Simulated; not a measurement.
# Tb2As2, PBEsol +U: a self-consistent calculation at fixed positions

Program: an electronic-structure code (development build), plane waves with its own PAW datasets. The cell is a known structure type with other elements put in, at an estimated volume. It was generated, and needn't be a real material.

## Input

Lengths are in Å, energies in eV and positions fractional. Keys for the starting density, mixing and convergence are left out.

```yaml
crystal:
  lattice:
    - [5.90313134, 2.95156567, 2.95156567]
    - [2.95156567, 5.90313134, 2.95156567]
    - [2.95156567, 2.95156567, 5.90313134]
  atoms:
    - { symbol: Tb, position: [0.0, 0.0, 0.0], spin: 6.0 }
    - { symbol: Tb, position: [0.5, 0.5, 0.5], spin: 6.0 }
    - { symbol: As, position: [0.25, 0.25, 0.25] }
    - { symbol: As, position: [0.75, 0.75, 0.75] }
kpoints:
  mp_grid: { grid: [5, 5, 5], shift: [0.0, 0.0, 0.0] }
magnetization:
  spin_polarized: true
scf:
  occupations: { method: gaussian, width: 0.0906 }
hamiltonian:
  pseudopotentials: { kind: paw }
  xc: pbesol
  hubbard:
    projectors: all-electron-ortho-atomic
    sites: [{ species: Tb, l: f, u_eff: 3.56 }]
basis:
  ecutwfc: 420
```

## Result

- Free energy: -29305.7064 eV per cell, -7326.4266 eV per atom (its zero depends on the PAW datasets)
- Energy extrapolated to zero smearing: -29305.7053 eV per cell
- Valence electrons: 68
- k-points at the start of the run: 19
- Spin: collinear
- Total spin moment of the cell: about 12.0 μB

Electrons near each atom are the smooth valence density's integral over a sphere (radii in Å: Tb 1.40, As 1.40). The spheres may overlap, only waves up to 11 Å⁻¹ are summed, and the values aren't ionic charges. The spin moments are the program's own, from other spheres that don't overlap.

| Atom | Electrons | Spin moment, μB |
|---|---|---|
| Tb 1 | 16.66 | 6.00 |
| Tb 2 | 16.66 | 6.00 |
| As 3 | 14.20 | -0.06 |
| As 4 | 14.20 | -0.06 |

Long-wave Fourier components of the smooth valence density, as its integral over the cell times exp(-iG·r), in electrons:

| h k l | d, Å | Re | Im |
|---|---|---|---|
| 2 2 2 | 3.408 | 3.19 | 0.00 |
| 0 1 1 | 3.408 | 3.18 | 0.00 |
| 1 0 1 | 3.408 | 3.18 | 0.00 |
| 1 1 0 | 3.408 | 3.18 | 0.00 |
| 1 1 2 | 2.952 | 42.6 | 0.00 |
| 1 2 1 | 2.952 | 42.6 | 0.00 |
| 2 1 1 | 2.952 | 42.6 | 0.00 |
| 2 3 3 | 2.087 | 30.9 | 0.00 |
| 3 2 3 | 2.087 | 30.9 | 0.00 |
| 3 3 2 | 2.087 | 30.9 | 0.00 |
| 1 0 -1 | 2.087 | 30.9 | 0.00 |
| 1 -1 0 | 2.087 | 30.9 | 0.00 |
| 0 1 -1 | 2.087 | 30.9 | 0.00 |
| 3 4 3 | 1.780 | 0.35 | 0.00 |

This state isn't known to be the ground state. An open f shell has many self-consistent states, and a run often ends in a higher one.
